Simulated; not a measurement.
# Sc4Ru3, revPBE: a self-consistent calculation at fixed positions

Program: an electronic-structure code (development build), plane waves with its own PAW datasets. The cell is a crystal's, with a point defect. It was generated, and needn't be a real material.

## Input

Lengths are in Å, energies in eV and positions fractional. Keys for the starting density, mixing and convergence are left out.

```yaml
crystal:
  lattice:
    - [6.637793, 3.312929, -0.009185]
    - [0.022615, 6.580629, 0.031696]
    - [-0.012516, 0.015848, 3.289106]
  atoms:
    - { symbol: Sc, position: [0.242387, 0.120851, 0.532828] }
    - { symbol: Sc, position: [0.242056, 0.634988, 0.52596] }
    - { symbol: Sc, position: [0.743352, 0.361272, 0.497838] }
    - { symbol: Sc, position: [0.759974, 0.881683, 0.506121] }
    - { symbol: Ru, position: [0.993458, 0.010364, 0.959518] }
    - { symbol: Ru, position: [0.479726, 0.273429, 0.991455] }
    - { symbol: Ru, position: [0.499572, 0.748582, 0.979451] }
kpoints:
  mp_grid: { grid: [3, 3, 6], shift: [0.5, 0.5, 0.0] }
magnetization:
  spin_polarized: false
scf:
  occupations: { method: fermi_dirac }
  lower_state_search: "off"
hamiltonian:
  pseudopotentials: { kind: paw }
  xc: revpbe
basis:
  ecutwfc: 420
```

## Result

- Free energy: -26209.9511 eV per cell, -3744.2787 eV per atom (its zero depends on the PAW datasets)
- Energy extrapolated to zero smearing: -26209.8714 eV per cell
- Valence electrons: 92
- k-points at the start of the run: 28
- Spin: not polarised

Electrons near each atom are the smooth valence density's integral over a sphere (radii in Å: Sc 1.40, Ru 1.40). The spheres may overlap, only waves up to 11 Å⁻¹ are summed, and the values aren't ionic charges.

| Atom | Electrons |
|---|---|
| Sc 1 | 9.61 |
| Sc 2 | 9.64 |
| Sc 3 | 9.65 |
| Sc 4 | 9.55 |
| Ru 5 | 15.19 |
| Ru 6 | 15.05 |
| Ru 7 | 15.01 |

Long-wave Fourier components of the smooth valence density, as its integral over the cell times exp(-iG·r), in electrons:

| h k l | d, Å | Re | Im |
|---|---|---|---|
| 1 0 0 | 6.626 | -13.2 | -1.29 |
| 1 1 0 | 5.910 | 16.6 | 0.65 |
| 0 1 0 | 5.878 | 13.3 | -1.02 |
| 2 1 0 | 3.679 | 10.3 | 1.54 |
| 1 -1 0 | 3.656 | 13.9 | 1.28 |
| 2 0 0 | 3.313 | 4.06 | 2.57 |
| 1 2 0 | 3.290 | 4.41 | -3.09 |
| 0 0 1 | 3.289 | 4.22 | 7.32 |
| 2 2 0 | 2.955 | -9.86 | 0.03 |
| 1 0 -1 | 2.955 | -12.3 | -1.85 |
| 0 2 0 | 2.939 | -9.98 | 1.32 |
| 1 0 1 | 2.937 | -8.04 | -0.25 |
| 0 1 1 | 2.885 | 5.78 | 2.38 |
| 1 1 1 | 2.880 | 8.48 | 1.28 |

This state isn't known to be the ground state.
